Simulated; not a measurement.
# In2Se4Tl2, LDA with spin-orbit coupling: a self-consistent calculation at fixed positions

Program: an electronic-structure code (development build), plane waves with its own PAW datasets. The cell is strained, with displaced atoms. It was generated, and needn't be a real material.

## Input

Lengths are in Å, energies in eV and positions fractional. Keys for the starting density, mixing and convergence are left out.

```yaml
crystal:
  lattice:
    - [-4.091032, 4.073438, 3.375956]
    - [4.139338, -4.024491, 3.375199]
    - [4.032903, 3.966361, -3.31819]
  atoms:
    - { symbol: In, position: [0.758014, 0.228777, 0.423162] }
    - { symbol: In, position: [0.304949, 0.801946, 0.511668] }
    - { symbol: Se, position: [0.704419, 0.178957, 0.793129] }
    - { symbol: Se, position: [0.213265, 0.287805, 0.501866] }
    - { symbol: Se, position: [0.258263, 0.791381, 0.149578] }
    - { symbol: Se, position: [0.7887, 0.651589, 0.490436] }
    - { symbol: Tl, position: [0.251681, 0.263177, 0.050556] }
    - { symbol: Tl, position: [0.728185, 0.728315, 0.974149] }
kpoints:
  mp_grid: { grid: [4, 4, 3], shift: [0.5, 0.0, 0.5] }
magnetization:
  noncollinear: true
  spin_orbit: true
scf:
  occupations: { method: methfessel_paxton, width: 0.0718 }
hamiltonian:
  pseudopotentials: { kind: paw_fr }
  xc: lda
basis:
  ecutwfc: 420
```

## Result

- Free energy: -54814.7026 eV per cell, -6851.8378 eV per atom (its zero depends on the PAW datasets)
- Energy extrapolated to zero smearing: -54814.7026 eV per cell
- Valence electrons: 116
- k-points at the start of the run: 24
- Spin: spinor wavefunctions, with every site's spin moment under 0.01 μB

Electrons near each atom are the smooth valence density's integral over a sphere (radii in Å: In 1.40, Se 1.40, Tl 1.40). The spheres may overlap, only waves up to 11 Å⁻¹ are summed, and the values aren't ionic charges.

| Atom | Electrons |
|---|---|
| In 1 | 11.42 |
| In 2 | 11.67 |
| Se 3 | 15.10 |
| Se 4 | 14.83 |
| Se 5 | 15.10 |
| Se 6 | 14.85 |
| Tl 7 | 11.21 |
| Tl 8 | 11.18 |

Long-wave Fourier components of the smooth valence density, as the integral over the cell of the density times exp(-iG·r), in electrons:

| h k l | d, Å | Re | Im |
|---|---|---|---|
| 1 -1 0 | 5.772 | -6.16 | -2.10 |
| 0 0 1 | 5.689 | -16.0 | -4.27 |
| 0 1 0 | 5.241 | 0.75 | -1.83 |
| 1 0 0 | 5.207 | -2.61 | -0.09 |
| 1 0 -1 | 5.168 | 15.9 | 0.33 |
| 0 1 -1 | 5.133 | -5.15 | 3.38 |
| 1 -1 -1 | 4.085 | 8.11 | 2.07 |
| 1 -1 1 | 4.019 | 0.39 | 1.63 |
| 1 1 -1 | 3.375 | 12.6 | 9.57 |
| 1 -2 0 | 3.228 | -37.5 | 8.47 |
| 0 1 1 | 3.217 | 19.1 | 7.72 |
| 2 -1 -1 | 3.212 | -32.7 | 3.83 |
| 2 -1 0 | 3.204 | 17.7 | -4.01 |
| 1 0 1 | 3.192 | -23.4 | -6.40 |

This state isn't known to be the ground state.
